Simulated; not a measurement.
# BaSb2O8Zr, r2SCAN: a self-consistent calculation at fixed positions

Program: an electronic-structure code (development build), plane waves with its own PAW datasets. The cell is a known structure type with other elements put in, at an estimated volume. It was generated, and needn't be a real material.

## Input

Lengths are in Å, energies in eV and positions fractional. Keys for the starting density, mixing and convergence are left out.

```yaml
crystal:
  lattice:
    - [5.431609, 0.0, 0.0]
    - [-2.715805, 4.703912, 0.0]
    - [0.0, 0.0, 8.141945]
  atoms:
    - { symbol: Ba, position: [0.0, 0.0, 0.0] }
    - { symbol: Sb, position: [0.3333, 0.6667, 0.732] }
    - { symbol: Sb, position: [0.6667, 0.3333, 0.268] }
    - { symbol: O, position: [0.3333, 0.6667, 0.9298] }
    - { symbol: O, position: [0.6667, 0.3333, 0.0702] }
    - { symbol: Zr, position: [0.0, 0.0, 0.5] }
    - { symbol: O, position: [0.1745, 0.349, 0.6655] }
    - { symbol: O, position: [0.651, 0.8255, 0.6655] }
    - { symbol: O, position: [0.1745, 0.8255, 0.6655] }
    - { symbol: O, position: [0.349, 0.1745, 0.3345] }
    - { symbol: O, position: [0.8255, 0.651, 0.3345] }
    - { symbol: O, position: [0.8255, 0.1745, 0.3345] }
kpoints:
  mp_grid: { grid: [4, 4, 3], shift: [0.0, 0.0, 0.5] }
magnetization:
  spin_polarized: false
scf:
  occupations: { method: fermi_dirac }
  lower_state_search: "off"
hamiltonian:
  pseudopotentials: { kind: paw }
  xc: r2scan
basis:
  ecutwfc: 500
```

## Result

- Free energy: -27695.3501 eV per cell, -2307.9458 eV per atom (its zero depends on the PAW datasets)
- Energy extrapolated to zero smearing: -27695.3501 eV per cell
- Valence electrons: 100
- k-points at the start of the run: 17
- Spin: not polarised

Electrons near each atom are the smooth valence density's integral over a sphere (radii in Å: Ba 1.40, Sb 1.40, O 0.95, Zr 1.40). The spheres may overlap, only waves up to 11 Å⁻¹ are summed, and the values aren't ionic charges.

| Atom | Electrons |
|---|---|
| Ba 1 | 7.24 |
| Sb 2 | 17.87 |
| Sb 3 | 17.87 |
| O 4 | 6.01 |
| O 5 | 6.01 |
| Zr 6 | 10.04 |
| O 7 | 6.13 |
| O 8 | 6.13 |
| O 9 | 6.13 |
| O 10 | 6.13 |
| O 11 | 6.13 |
| O 12 | 6.13 |

Long-wave Fourier components of the smooth valence density, as its integral over the cell times exp(-iG·r), in electrons:

| h k l | d, Å | Re | Im |
|---|---|---|---|
| 0 0 1 | 8.142 | -12.4 | 0.00 |
| 1 -1 0 | 4.704 | 1.04 | 0.00 |
| 0 1 0 | 4.704 | 1.05 | 0.00 |
| 1 0 0 | 4.704 | 1.05 | 0.00 |
| 1 -1 1 | 4.073 | -38.9 | 0.00 |
| 1 -1 -1 | 4.073 | 23.2 | 0.00 |
| 0 1 1 | 4.073 | -38.9 | 0.00 |
| 0 1 -1 | 4.073 | 23.2 | 0.00 |
| 1 0 1 | 4.073 | 23.2 | 0.00 |
| 1 0 -1 | 4.073 | -38.9 | 0.00 |
| 0 0 2 | 4.071 | -16.5 | 0.00 |
| 1 -1 2 | 3.078 | 18.6 | 0.00 |
| 1 -1 -2 | 3.078 | 8.52 | 0.00 |
| 0 1 2 | 3.078 | 18.6 | 0.00 |

This state isn't known to be the ground state.
